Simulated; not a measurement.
# SF5Rb2KCr, PBE: a self-consistent calculation at fixed positions

Program: an electronic-structure code (development build), plane waves with its own PAW datasets. The cell is a crystal's, with a point defect. It was generated, and needn't be a real material.

## Input

Lengths are in Å, energies in eV and positions fractional. Keys for the starting density, mixing and convergence are left out.

```yaml
crystal:
  lattice:
    - [-0.023366, 4.398157, 4.463361]
    - [4.408997, 0.008567, 4.431428]
    - [4.450141, 4.407367, -0.032576]
  atoms:
    - { symbol: S, position: [0.791184, 0.21755, 0.20675] }
    - { symbol: F, position: [0.22404, 0.789438, 0.198701] }
    - { symbol: F, position: [0.221042, 0.774107, 0.791756] }
    - { symbol: F, position: [0.807266, 0.204972, 0.775354] }
    - { symbol: F, position: [0.212358, 0.231976, 0.752616] }
    - { symbol: F, position: [0.779562, 0.79417, 0.207286] }
    - { symbol: Rb, position: [0.256891, 0.230109, 0.260171] }
    - { symbol: Rb, position: [0.759285, 0.732449, 0.758803] }
    - { symbol: K, position: [0.493309, 0.517463, 0.496412] }
    - { symbol: Cr, position: [0.991436, 0.992121, 0.000523] }
kpoints:
  mp_grid: { grid: [4, 4, 4], shift: [0.5, 0.0, 0.5] }
magnetization:
  spin_polarized: false
scf:
  occupations: { method: fermi_dirac }
  lower_state_search: "off"
hamiltonian:
  pseudopotentials: { kind: paw }
  xc: pbe
basis:
  ecutwfc: 420
```

## Result

- Free energy: -16401.6596 eV per cell, -1640.1660 eV per atom (its zero depends on the PAW datasets)
- Energy extrapolated to zero smearing: -16401.4916 eV per cell
- Valence electrons: 82
- k-points at the start of the run: 32
- Spin: not polarised

Electrons near each atom are the smooth valence density's integral over a sphere (radii in Å: S 1.32, F 0.96, Rb 1.40, K 1.40, Cr 1.40). The spheres may overlap, only waves up to 11 Å⁻¹ are summed, and the values aren't ionic charges.

| Atom | Electrons |
|---|---|
| S 1 | 5.76 |
| F 2 | 6.72 |
| F 3 | 6.73 |
| F 4 | 6.74 |
| F 5 | 6.69 |
| F 6 | 6.74 |
| Rb 7 | 7.47 |
| Rb 8 | 7.47 |
| K 9 | 7.99 |
| Cr 10 | 15.06 |

Long-wave Fourier components of the smooth valence density, as its integral over the cell times exp(-iG·r), in electrons:

| h k l | d, Å | Re | Im |
|---|---|---|---|
| 0 0 1 | 5.152 | 12.5 | 2.11 |
| 1 0 0 | 5.137 | 13.2 | -1.90 |
| 1 1 1 | 5.102 | 13.4 | 3.41 |
| 0 1 0 | 5.089 | 12.6 | 3.04 |
| 1 1 0 | 4.463 | 17.3 | -0.52 |
| 0 1 1 | 4.441 | 21.4 | 1.62 |
| 1 0 1 | 4.399 | 17.8 | 3.96 |
| 1 0 -1 | 3.171 | 16.6 | -1.08 |
| 0 1 -1 | 3.133 | 11.6 | 4.62 |
| 2 1 1 | 3.133 | 12.1 | 0.65 |
| 1 1 2 | 3.131 | 17.0 | 2.90 |
| 1 2 1 | 3.126 | 16.6 | 2.84 |
| 1 -1 0 | 3.119 | 16.9 | 1.26 |
| 1 1 -1 | 2.698 | 3.54 | -0.91 |

This state isn't known to be the ground state.
